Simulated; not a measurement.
# F6PdCs2, a composed functional: a self-consistent calculation at fixed positions

Program: an electronic-structure code (development build), plane waves with its own PAW datasets. The cell is a slab in vacuum. It was generated, and needn't be a real material.

## Input

Lengths are in Å, energies in eV and positions fractional. Keys for the starting density, mixing and convergence are left out.

```yaml
crystal:
  lattice:
    - [6.527252, 0.0, 0.0]
    - [3.329941, 5.624125, 0.0]
    - [0.0, 0.0, 12.336632]
  atoms:
    - { symbol: F, position: [0.3217, 0.325661, 0.125818] }
    - { symbol: F, position: [0.049485, 0.447804, 0.30133] }
    - { symbol: F, position: [0.045117, 0.040454, 0.333412] }
    - { symbol: F, position: [0.316853, 0.894285, 0.123542] }
    - { symbol: F, position: [0.453904, 0.017406, 0.285215] }
    - { symbol: F, position: [0.882687, 0.309924, 0.108425] }
    - { symbol: Pd, position: [0.158051, 0.189705, 0.20795] }
    - { symbol: Cs, position: [0.532807, 0.475133, 0.314496] }
    - { symbol: Cs, position: [0.853935, 0.853861, 0.093256] }
kpoints:
  mp_grid: { grid: [3, 3, 1], shift: [0.5, 0.0, 0.0] }
magnetization:
  spin_polarized: false
scf:
  occupations: { method: fermi_dirac }
  lower_state_search: "off"
hamiltonian:
  pseudopotentials: { kind: paw }
  xc: { exchange: r2scan, correlation: pbe }
basis:
  ecutwfc: 500
```

## Result

- Free energy: -23217.1165 eV per cell, -2579.6796 eV per atom (its zero depends on the PAW datasets)
- Energy extrapolated to zero smearing: -23217.1165 eV per cell
- Valence electrons: 78
- k-points at the start of the run: 5
- Spin: not polarised

Electrons near each atom are the smooth valence density's integral over a sphere (radii in Å: F 0.96, Pd 1.40, Cs 1.40). The spheres may overlap, only waves up to 11 Å⁻¹ are summed, and the values aren't ionic charges.

| Atom | Electrons |
|---|---|
| F 1 | 6.68 |
| F 2 | 6.75 |
| F 3 | 6.64 |
| F 4 | 6.71 |
| F 5 | 6.71 |
| F 6 | 6.70 |
| Pd 7 | 17.73 |
| Cs 8 | 6.69 |
| Cs 9 | 6.68 |

Long-wave Fourier components of the smooth valence density, as its integral over the cell times exp(-iG·r), in electrons:

| h k l | d, Å | Re | Im |
|---|---|---|---|
| 0 0 1 | 12.337 | 16.2 | -62.6 |
| 0 0 2 | 6.168 | -28.9 | -16.5 |
| 1 1 0 | 5.674 | -11.7 | -19.0 |
| 0 1 0 | 5.624 | 9.84 | -22.8 |
| 1 0 0 | 5.617 | 11.7 | -20.0 |
| 1 1 1 | 5.155 | -22.6 | 9.54 |
| 1 1 -1 | 5.155 | 12.7 | -13.6 |
| 0 1 1 | 5.117 | -17.2 | -11.6 |
| 0 1 -1 | 5.117 | 24.5 | 4.24 |
| 1 0 1 | 5.112 | -15.9 | -11.8 |
| 1 0 -1 | 5.112 | 22.6 | 6.03 |
| 1 1 2 | 4.176 | 6.72 | 20.0 |
| 1 1 -2 | 4.176 | 15.9 | 5.88 |
| 0 1 2 | 4.156 | -10.9 | 10.7 |

This state isn't known to be the ground state.
